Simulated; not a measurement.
# F4Cl8, r2SCAN: a self-consistent calculation at fixed positions

Program: an electronic-structure code (development build), plane waves with its own PAW datasets. The cell is a known structure type with other elements put in, at an estimated volume. It was generated, and needn't be a real material.

## Input

Lengths are in Å, energies in eV and positions fractional. Keys for the starting density, mixing and convergence are left out.

```yaml
crystal:
  lattice:
    - [4.029672, 0.0, 0.0]
    - [0.0, 11.865403, 0.0]
    - [0.0, 0.0, 5.555822]
  atoms:
    - { symbol: F, position: [0.05, 0.126, 0.25] }
    - { symbol: F, position: [0.95, 0.874, 0.75] }
    - { symbol: F, position: [0.55, 0.374, 0.75] }
    - { symbol: F, position: [0.45, 0.626, 0.25] }
    - { symbol: Cl, position: [0.406, 0.255, 0.25] }
    - { symbol: Cl, position: [0.594, 0.745, 0.75] }
    - { symbol: Cl, position: [0.906, 0.245, 0.75] }
    - { symbol: Cl, position: [0.094, 0.755, 0.25] }
    - { symbol: Cl, position: [0.806, 0.496, 0.25] }
    - { symbol: Cl, position: [0.194, 0.504, 0.75] }
    - { symbol: Cl, position: [0.306, 0.004, 0.75] }
    - { symbol: Cl, position: [0.694, 0.996, 0.25] }
kpoints:
  mp_grid: { grid: [5, 2, 3], shift: [0.0, 0.5, 0.0] }
magnetization:
  spin_polarized: false
scf:
  occupations: { method: fermi_dirac }
  lower_state_search: "off"
hamiltonian:
  pseudopotentials: { kind: paw }
  xc: r2scan
basis:
  ecutwfc: 500
```

## Result

- Free energy: -11890.9558 eV per cell, -990.9130 eV per atom (its zero depends on the PAW datasets)
- Energy extrapolated to zero smearing: -11890.6388 eV per cell
- Valence electrons: 84
- k-points at the start of the run: 6
- Spin: not polarised

Electrons near each atom are the smooth valence density's integral over a sphere (radii in Å: F 0.96, Cl 1.28). The spheres may overlap, only waves up to 11 Å⁻¹ are summed, and the values aren't ionic charges.

| Atom | Electrons |
|---|---|
| F 1 | 6.49 |
| F 2 | 6.49 |
| F 3 | 6.49 |
| F 4 | 6.49 |
| Cl 5 | 5.85 |
| Cl 6 | 5.85 |
| Cl 7 | 5.85 |
| Cl 8 | 5.85 |
| Cl 9 | 5.84 |
| Cl 10 | 5.84 |
| Cl 11 | 5.84 |
| Cl 12 | 5.84 |

Long-wave Fourier components of the smooth valence density, as its integral over the cell times exp(-iG·r), in electrons:

| h k l | d, Å | Re | Im |
|---|---|---|---|
| 0 2 0 | 5.933 | -0.37 | 0.00 |
| 0 2 1 | 4.055 | -22.1 | 0.00 |
| 0 2 -1 | 4.055 | 22.1 | 0.00 |
| 1 1 0 | 3.816 | 10.2 | 0.00 |
| 1 -1 0 | 3.816 | 10.2 | 0.00 |
| 1 2 0 | 3.333 | -7.01 | 0.00 |
| 1 -2 0 | 3.333 | 7.01 | 0.00 |
| 1 0 1 | 3.262 | -1.20 | 0.00 |
| 1 0 -1 | 3.262 | 1.20 | 0.00 |
| 1 1 1 | 3.145 | -3.01 | 0.00 |
| 1 1 -1 | 3.145 | 3.01 | 0.00 |
| 1 -1 1 | 3.145 | 3.01 | 0.00 |
| 1 -1 -1 | 3.145 | -3.01 | 0.00 |
| 0 4 0 | 2.966 | 5.09 | 0.00 |

This state isn't known to be the ground state.
